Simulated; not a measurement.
# CaGe2Rh2, PBE: a self-consistent calculation at fixed positions

Program: an electronic-structure code (development build), plane waves with its own PAW datasets. The cell is a known structure type with other elements put in, then strained and with its atoms displaced. It was generated, and needn't be a real material.

## Input

Lengths are in Å, energies in eV and positions fractional. Keys for the starting density, mixing and convergence are left out.

```yaml
crystal:
  lattice:
    - [-0.044363, 3.9502, 0.009812]
    - [3.955435, -0.044363, 0.044549]
    - [1.903197, 1.941391, -4.944446]
  atoms:
    - { symbol: Ca, position: [0.985257, 0.002509, 0.991524] }
    - { symbol: Ge, position: [0.387355, 0.361906, 0.243861] }
    - { symbol: Ge, position: [0.64114, 0.627694, 0.721585] }
    - { symbol: Rh, position: [0.721895, 0.257542, 0.489814] }
    - { symbol: Rh, position: [0.239366, 0.74388, 0.50294] }
kpoints:
  mp_grid: { grid: [5, 5, 4], shift: [0.5, 0.0, 0.0] }
magnetization:
  spin_polarized: false
scf:
  occupations: { method: fermi_dirac }
  lower_state_search: "off"
hamiltonian:
  pseudopotentials: { kind: paw }
  xc: pbe
basis:
  ecutwfc: 420
```

## Result

- Free energy: -23214.8450 eV per cell, -4642.9690 eV per atom (its zero depends on the PAW datasets)
- Energy extrapolated to zero smearing: -23214.8219 eV per cell
- Valence electrons: 72
- k-points at the start of the run: 51
- Spin: not polarised

Electrons near each atom are the smooth valence density's integral over a sphere (radii in Å: Ca 1.40, Ge 1.40, Rh 1.40). The spheres may overlap, only waves up to 11 Å⁻¹ are summed, and the values aren't ionic charges.

| Atom | Electrons |
|---|---|
| Ca 1 | 8.63 |
| Ge 2 | 13.79 |
| Ge 3 | 13.99 |
| Rh 4 | 16.92 |
| Rh 5 | 16.85 |

Long-wave Fourier components of the smooth valence density, as its integral over the cell times exp(-iG·r), in electrons:

| h k l | d, Å | Re | Im |
|---|---|---|---|
| 0 0 1 | 4.971 | -22.4 | -0.41 |
| 0 1 0 | 3.702 | -8.93 | -0.58 |
| 1 0 0 | 3.677 | -9.75 | 1.78 |
| 1 0 1 | 3.664 | -5.38 | 1.03 |
| 0 1 1 | 3.647 | -8.10 | -1.84 |
| 1 -1 0 | 2.826 | 3.71 | -4.30 |
| 1 1 1 | 2.763 | 3.86 | -1.16 |
| 0 1 -1 | 2.568 | 20.2 | -1.42 |
| 1 0 -1 | 2.545 | 18.1 | -2.41 |
| 1 0 2 | 2.532 | 15.9 | 2.28 |
| 0 1 2 | 2.513 | 18.3 | 3.74 |
| 0 0 2 | 2.485 | 5.59 | -2.40 |
| 1 -1 1 | 2.470 | 20.1 | 3.41 |
| 1 -1 -1 | 2.444 | 21.5 | 2.21 |

This state isn't known to be the ground state.
